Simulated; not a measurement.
# TaCuN2, a composed functional: a self-consistent calculation at fixed positions

Program: an electronic-structure code (development build), plane waves with its own PAW datasets. The cell is strained, with displaced atoms. It was generated, and needn't be a real material.

## Input

Lengths are in Å, energies in eV and positions fractional. Keys for the starting density, mixing and convergence are left out.

```yaml
crystal:
  lattice:
    - [3.11976, -0.050309, -0.019898]
    - [-1.603449, 2.74203, 0.043597]
    - [-0.007836, -1.739231, 5.852736]
  atoms:
    - { symbol: Ta, position: [0.495995, 0.991982, 0.499518] }
    - { symbol: Cu, position: [0.006137, 0.004863, 0.009006], spin: 1.0 }
    - { symbol: "N", position: [0.133744, 0.255798, 0.358186] }
    - { symbol: "N", position: [0.887064, 0.745334, 0.647763] }
kpoints:
  mp_grid: { grid: [4, 4, 2], shift: [0, 0, 0] }
magnetization:
  spin_polarized: true
scf:
  occupations: { method: fermi_dirac, width: 0.038 }
hamiltonian:
  pseudopotentials: { kind: paw }
  xc:
    exchange: pbe
    correlation: pbe
    exx: { coeff: 0.167, omega: 0.21 }
basis:
  ecutwfc: 420
```

## Result

The hybrid ran on the mesh above. Its free energy and density were then corrected to a 7×7×3 mesh, by adding the change that a PBE run showed between the two meshes.

- Free energy: -17325.7678 eV per cell, -4331.4420 eV per atom (its zero depends on the PAW datasets)
- Valence electrons: 42
- k-points at the start of the run: 20
- Spin: collinear, with every site's spin moment under 0.01 μB

Electrons near each atom are the smooth valence density's integral over a sphere (radii in Å: Ta 1.40, Cu 1.40, N 1.02). The spheres may overlap, only waves up to 11 Å⁻¹ are summed, and the values aren't ionic charges.

| Atom | Electrons |
|---|---|
| Ta 1 | 12.16 |
| Cu 2 | 18.37 |
| N 3 | 5.25 |
| N 4 | 5.21 |

Long-wave Fourier components of the smooth valence density, as its integral over the cell times exp(-iG·r), in electrons:

| h k l | d, Å | Re | Im |
|---|---|---|---|
| 0 0 1 | 5.873 | 1.36 | -0.91 |
| 0 0 2 | 2.937 | 19.0 | -1.54 |
| 1 -1 0 | 2.719 | 12.6 | -0.24 |
| 0 1 -1 | 2.674 | 13.3 | 0.17 |
| 1 0 0 | 2.638 | 12.7 | -0.97 |
| 0 1 0 | 2.613 | 18.8 | -0.15 |
| 1 -1 1 | 2.602 | 20.0 | -1.09 |
| 1 0 -1 | 2.552 | 19.3 | 0.34 |
| 1 -1 -1 | 2.352 | 12.0 | 0.74 |
| 0 1 -2 | 2.287 | 12.0 | 1.08 |
| 1 0 1 | 2.284 | 11.8 | -0.64 |
| 0 1 1 | 2.177 | 4.30 | -1.20 |
| 1 -1 2 | 2.141 | 3.75 | -0.97 |
| 1 0 -2 | 2.125 | 4.03 | 0.94 |

This state isn't known to be the ground state.
